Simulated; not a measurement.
# Pd3Sb3Y3, PBE: a self-consistent calculation at fixed positions

Program: an electronic-structure code (development build), plane waves with its own PAW datasets. The cell is a known structure type with other elements put in, then strained and with its atoms displaced. It was generated, and needn't be a real material.

## Input

Lengths are in Å, energies in eV and positions fractional. Keys for the starting density, mixing and convergence are left out.

```yaml
crystal:
  lattice:
    - [3.719917, 6.595701, -0.003032]
    - [-3.867513, 6.680916, -0.039756]
    - [0.017779, -0.01196, 3.739299]
  atoms:
    - { symbol: Pd, position: [0.002391, 0.988093, 0.515268] }
    - { symbol: Sb, position: [0.227116, 0.797449, 0.010719] }
    - { symbol: Sb, position: [0.753588, 0.994578, 0.020385] }
    - { symbol: Sb, position: [0.017658, 0.197831, 0.003315] }
    - { symbol: Pd, position: [0.331872, 0.358049, 0.002907] }
    - { symbol: Pd, position: [0.663229, 0.66705, 0.982653] }
    - { symbol: "Y", position: [0.580523, 0.437044, 0.492018] }
    - { symbol: "Y", position: [0.414219, 0.993511, 0.486825] }
    - { symbol: "Y", position: [0.999917, 0.586605, 0.489052] }
kpoints:
  mp_grid: { grid: [3, 3, 5], shift: [0.0, 0.0, 0.5] }
magnetization:
  spin_polarized: false
scf:
  occupations: { method: fermi_dirac }
  lower_state_search: "off"
hamiltonian:
  pseudopotentials: { kind: paw }
  xc: pbe
basis:
  ecutwfc: 420
```

## Result

- Free energy: -51922.9598 eV per cell, -5769.2178 eV per atom (its zero depends on the PAW datasets)
- Energy extrapolated to zero smearing: -51922.8826 eV per cell
- Valence electrons: 132
- k-points at the start of the run: 23
- Spin: not polarised

Electrons near each atom are the smooth valence density's integral over a sphere (radii in Å: Pd 1.40, Sb 1.40, Y 1.40). The spheres may overlap, only waves up to 11 Å⁻¹ are summed, and the values aren't ionic charges.

| Atom | Electrons |
|---|---|
| Pd 1 | 18.02 |
| Sb 2 | 13.53 |
| Sb 3 | 13.31 |
| Sb 4 | 13.44 |
| Pd 5 | 17.33 |
| Pd 6 | 17.42 |
| Y 7 | 8.91 |
| Y 8 | 8.96 |
| Y 9 | 8.89 |

Long-wave Fourier components of the smooth valence density, as the integral over the cell of the density times exp(-iG·r), in electrons:

| h k l | d, Å | Re | Im |
|---|---|---|---|
| 0 1 0 | 6.650 | 12.0 | 4.83 |
| 1 1 0 | 6.637 | 11.6 | -1.14 |
| 1 0 0 | 6.524 | 8.29 | -2.09 |
| 1 2 0 | 3.860 | 26.8 | 0.87 |
| 1 -1 0 | 3.793 | 28.9 | 5.08 |
| 2 1 0 | 3.785 | 23.1 | -8.32 |
| 0 0 1 | 3.739 | 25.1 | -1.08 |
| 0 2 0 | 3.325 | 10.1 | 2.96 |
| 2 2 0 | 3.318 | -2.02 | -4.75 |
| 0 1 -1 | 3.275 | -5.72 | 0.18 |
| 1 1 -1 | 3.267 | -9.74 | -0.94 |
| 2 0 0 | 3.262 | 2.28 | -4.90 |
| 1 0 1 | 3.251 | -10.5 | -0.36 |
| 1 1 1 | 3.249 | -5.41 | -0.11 |

This state isn't known to be the ground state.
